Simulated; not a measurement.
# Co3TbAl2, r2SCAN: a self-consistent calculation at fixed positions

Program: an electronic-structure code (development build), plane waves with its own PAW datasets. The cell is a known structure type with other elements put in, then strained and with its atoms displaced. It was generated, and needn't be a real material.

## Input

Lengths are in Å, energies in eV and positions fractional. Keys for the starting density, mixing and convergence are left out.

```yaml
crystal:
  lattice:
    - [4.285745, 7.262234, 0.07282]
    - [-4.220052, 7.224305, 0.007623]
    - [0.030057, 0.021412, 3.885184]
  atoms:
    - { symbol: Co, position: [0.47615, 0.492468, 0.472601] }
    - { symbol: Co, position: [0.491092, 0.00916, 0.507906] }
    - { symbol: Co, position: [0.97615, 0.513482, 0.479775] }
    - { symbol: Tb, position: [0.051418, 0.993546, 0.062576] }
    - { symbol: Al, position: [0.32456, 0.354401, 0.971009] }
    - { symbol: Al, position: [0.662088, 0.703331, 0.054906] }
kpoints:
  mp_grid: { grid: [3, 3, 5], shift: [0.0, 0.0, 0.5] }
magnetization:
  spin_polarized: false
scf:
  occupations: { method: gaussian, width: 0.0306 }
  lower_state_search: standard
hamiltonian:
  pseudopotentials: { kind: paw }
  xc: r2scan
basis:
  ecutwfc: 500
```

## Result

- Free energy: -26411.3397 eV per cell, -4401.8899 eV per atom (its zero depends on the PAW datasets)
- Energy extrapolated to zero smearing: -26411.3265 eV per cell
- Valence electrons: 76
- k-points at the start of the run: 23
- Spin: not polarised

Electrons near each atom are the smooth valence density's integral over a sphere (radii in Å: Co 1.39, Tb 1.40, Al 1.40). The spheres may overlap, only waves up to 11 Å⁻¹ are summed, and the values aren't ionic charges.

| Atom | Electrons |
|---|---|
| Co 1 | 15.86 |
| Co 2 | 15.86 |
| Co 3 | 15.83 |
| Tb 4 | 16.59 |
| Al 5 | 1.55 |
| Al 6 | 1.54 |

Long-wave Fourier components of the smooth valence density, as its integral over the cell times exp(-iG·r), in electrons:

| h k l | d, Å | Re | Im |
|---|---|---|---|
| 1 0 0 | 7.363 | -2.26 | -6.40 |
| 0 1 0 | 7.306 | -1.19 | 0.75 |
| 1 1 0 | 7.243 | -2.64 | -2.24 |
| 1 -1 0 | 4.252 | 1.59 | -8.07 |
| 2 1 0 | 4.215 | 0.76 | -15.6 |
| 1 2 0 | 4.183 | 1.97 | -7.16 |
| 0 0 1 | 3.885 | -27.4 | -8.83 |
| 2 0 0 | 3.681 | 49.6 | 1.63 |
| 0 2 0 | 3.653 | 53.0 | -1.09 |
| 2 2 0 | 3.621 | 50.2 | 0.23 |
| 1 0 1 | 3.463 | 22.4 | -7.59 |
| 0 1 -1 | 3.441 | 23.4 | 0.94 |
| 1 1 1 | 3.439 | 22.8 | -10.6 |
| 0 1 1 | 3.419 | 24.6 | 0.64 |

This state isn't known to be the ground state.
